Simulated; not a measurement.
# Ca2Zn2I2, PBE: a self-consistent calculation at fixed positions

Program: an electronic-structure code (development build), plane waves with its own PAW datasets. The cell is a known structure type with other elements put in, then strained and with its atoms displaced. It was generated, and needn't be a real material.

## Input

Lengths are in Å, energies in eV and positions fractional. Keys for the starting density, mixing and convergence are left out.

```yaml
crystal:
  lattice:
    - [4.162707, -0.029511, -0.013101]
    - [-0.029511, 4.235063, -0.020459]
    - [-0.028773, -0.044934, 9.261341]
  atoms:
    - { symbol: Ca, position: [0.05081, 0.501539, 0.170767] }
    - { symbol: Ca, position: [0.529525, 0.008294, 0.84048] }
    - { symbol: Zn, position: [0.977538, 0.990434, 0.030665] }
    - { symbol: Zn, position: [0.494708, 0.532423, 0.993325] }
    - { symbol: I, position: [0.011063, 0.518431, 0.676101] }
    - { symbol: I, position: [0.499656, 0.973623, 0.32691] }
kpoints:
  mp_grid: { grid: [4, 4, 2], shift: [0.5, 0.5, 0.0] }
magnetization:
  spin_polarized: false
scf:
  occupations: { method: fermi_dirac }
  lower_state_search: "off"
hamiltonian:
  pseudopotentials: { kind: paw }
  xc: pbe
basis:
  ecutwfc: 420
```

## Result

- Free energy: -25298.6981 eV per cell, -4216.4497 eV per atom (its zero depends on the PAW datasets)
- Energy extrapolated to zero smearing: -25298.6510 eV per cell
- Valence electrons: 78
- k-points at the start of the run: 16
- Spin: not polarised

Electrons near each atom are the smooth valence density's integral over a sphere (radii in Å: Ca 1.40, Zn 1.40, I 1.40). The spheres may overlap, only waves up to 11 Å⁻¹ are summed, and the values aren't ionic charges.

| Atom | Electrons |
|---|---|
| Ca 1 | 8.76 |
| Ca 2 | 8.67 |
| Zn 3 | 11.43 |
| Zn 4 | 11.43 |
| I 5 | 15.10 |
| I 6 | 15.10 |

Long-wave Fourier components of the smooth valence density, as its integral over the cell times exp(-iG·r), in electrons:

| h k l | d, Å | Re | Im |
|---|---|---|---|
| 0 0 1 | 9.261 | 17.6 | -1.91 |
| 0 0 2 | 4.630 | -2.95 | -2.21 |
| 0 1 0 | 4.235 | 0.06 | 5.89 |
| 1 0 0 | 4.162 | -0.33 | -0.80 |
| 0 1 -1 | 3.865 | -0.66 | 12.9 |
| 0 1 1 | 3.837 | 1.15 | -11.4 |
| 1 0 -1 | 3.806 | 1.37 | -7.23 |
| 1 0 1 | 3.788 | -2.42 | 9.26 |
| 0 1 -2 | 3.140 | 0.75 | -22.5 |
| 0 1 2 | 3.110 | 0.56 | 23.5 |
| 1 0 -2 | 3.105 | 0.99 | 32.4 |
| 0 0 3 | 3.087 | 24.9 | -3.00 |
| 1 0 2 | 3.086 | -4.13 | -28.6 |
| 1 -1 0 | 2.990 | -14.5 | 6.28 |

This state isn't known to be the ground state.
